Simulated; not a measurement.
# Ge2SiY4, a composed functional: a self-consistent calculation at fixed positions

Program: an electronic-structure code (development build), plane waves with its own PAW datasets. The cell is a known structure type with other elements put in, at an estimated volume, with no exact symmetry. It was generated, and needn't be a real material.

## Input

Lengths are in Å, energies in eV and positions fractional. Keys for the starting density, mixing and convergence are left out.

```yaml
crystal:
  lattice:
    - [5.52317114, -0.00576123, -0.01406954]
    - [-2.76657507, 4.78869625, -0.00644733]
    - [-2.7825106, 1.57683967, 7.64599368]
  atoms:
    - { symbol: Ge, position: [0.419973, 0.593841, 0.242954] }
    - { symbol: Ge, position: [0.266642, 0.732874, 0.796118] }
    - { symbol: Si, position: [0.142291, 0.874978, 0.379011] }
    - { symbol: "Y", position: [0.84827, 0.178367, 0.518881] }
    - { symbol: "Y", position: [0.709231, 0.281494, 0.10311] }
    - { symbol: "Y", position: [0.004246, 0.989097, 0.99682] }
    - { symbol: "Y", position: [0.517555, 0.455867, 0.6213] }
kpoints:
  mp_grid: { grid: [4, 4, 3], shift: [0.5, 0.0, 0.5] }
magnetization:
  spin_polarized: false
scf:
  occupations: { method: cold, width: 0.0108 }
  lower_state_search: "off"
hamiltonian:
  pseudopotentials: { kind: paw }
  xc:
    exchange: { pbe: { weight: 1.0, kappa: 0.781, mu: 0.1736 } }
    correlation: pbesol
basis:
  ecutwfc: 420
```

## Result

- Free energy: -24494.9236 eV per cell, -3499.2748 eV per atom (its zero depends on the PAW datasets)
- Energy extrapolated to zero smearing: -24494.9237 eV per cell
- Valence electrons: 76
- k-points at the start of the run: 24
- Spin: not polarised

Electrons near each atom are the smooth valence density's integral over a sphere (radii in Å: Ge 1.40, Si 1.40, Y 1.40). The spheres may overlap, only waves up to 11 Å⁻¹ are summed, and the values aren't ionic charges.

| Atom | Electrons |
|---|---|
| Ge 1 | 12.68 |
| Ge 2 | 12.54 |
| Si 3 | 2.90 |
| Y 4 | 8.89 |
| Y 5 | 8.85 |
| Y 6 | 8.85 |
| Y 7 | 8.83 |

Long-wave Fourier components of the smooth valence density, as its integral over the cell times exp(-iG·r), in electrons:

| h k l | d, Å | Re | Im |
|---|---|---|---|
| 0 0 1 | 7.643 | 2.66 | -0.72 |
| 0 1 0 | 4.690 | -7.26 | 3.94 |
| 1 -1 -1 | 4.689 | -7.81 | 2.39 |
| 1 0 0 | 4.672 | -7.52 | -4.98 |
| 1 0 -1 | 4.423 | -2.11 | -8.01 |
| 1 -1 0 | 4.416 | -2.22 | 10.2 |
| 0 1 1 | 4.408 | 0.58 | 9.03 |
| 0 0 2 | 3.822 | -4.91 | -7.31 |
| 0 1 -1 | 3.684 | 10.8 | 0.94 |
| 1 -1 -2 | 3.678 | 8.33 | -1.73 |
| 1 0 1 | 3.658 | 11.2 | 1.55 |
| 1 0 -2 | 3.321 | 4.89 | 11.7 |
| 1 -1 1 | 3.309 | 3.41 | -11.6 |
| 0 1 2 | 3.302 | 2.74 | -13.0 |

This state isn't known to be the ground state.
